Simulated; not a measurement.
# S2RbCs2, PBE: a self-consistent calculation at fixed positions

Program: an electronic-structure code (development build), plane waves with its own PAW datasets. The cell is a known structure type with other elements put in, at an estimated volume. It was generated, and needn't be a real material.

## Input

Lengths are in Å, energies in eV and positions fractional. Keys for the starting density, mixing and convergence are left out.

```yaml
crystal:
  lattice:
    - [0.0, 0.0, 3.818979]
    - [5.177654, -3.845208, 1.909489]
    - [5.177654, 3.845208, -1.909489]
  atoms:
    - { symbol: S, position: [0.705, 0.795, 0.205] }
    - { symbol: S, position: [0.295, 0.205, 0.795] }
    - { symbol: Rb, position: [0.0, 0.0, 0.0] }
    - { symbol: Cs, position: [0.5, 0.685, 0.685] }
    - { symbol: Cs, position: [0.5, 0.315, 0.315] }
kpoints:
  mp_grid: { grid: [5, 3, 3], shift: [0.0, 0.0, 0.0] }
magnetization:
  spin_polarized: false
scf:
  occupations: { method: cold, width: 0.06 }
  lower_state_search: "off"
hamiltonian:
  pseudopotentials: { kind: paw }
  xc: pbe
basis:
  ecutwfc: 420
```

## Result

- Free energy: -16412.7320 eV per cell, -3282.5464 eV per atom (its zero depends on the PAW datasets)
- Energy extrapolated to zero smearing: -16412.7330 eV per cell
- Valence electrons: 39
- k-points at the start of the run: 16
- Spin: not polarised

Electrons near each atom are the smooth valence density's integral over a sphere (radii in Å: S 1.32, Rb 1.40, Cs 1.40). The spheres may overlap, only waves up to 11 Å⁻¹ are summed, and the values aren't ionic charges.

| Atom | Electrons |
|---|---|
| S 1 | 5.38 |
| S 2 | 5.38 |
| Rb 3 | 7.97 |
| Cs 4 | 6.71 |
| Cs 5 | 6.71 |

Long-wave Fourier components of the smooth valence density, as its integral over the cell times exp(-iG·r), in electrons:

| h k l | d, Å | Re | Im |
|---|---|---|---|
| 0 0 1 | 6.174 | 4.78 | 0.00 |
| 0 1 0 | 6.174 | 4.78 | 0.00 |
| 0 1 1 | 5.178 | 8.30 | 0.00 |
| 0 1 -1 | 3.845 | 7.82 | 0.00 |
| 1 0 -1 | 3.583 | 1.21 | 0.00 |
| 1 1 0 | 3.583 | 1.21 | 0.00 |
| 1 0 0 | 3.421 | -4.65 | 0.00 |
| 1 1 -1 | 3.421 | -4.65 | 0.00 |
| 0 1 2 | 3.149 | 12.2 | 0.00 |
| 0 2 1 | 3.149 | 12.2 | 0.00 |
| 0 0 2 | 3.087 | -4.78 | 0.00 |
| 0 2 0 | 3.087 | -4.78 | 0.00 |
| 1 -1 -1 | 2.854 | 6.29 | 0.00 |
| 1 0 -2 | 2.854 | 6.29 | 0.00 |

This state isn't known to be the ground state.
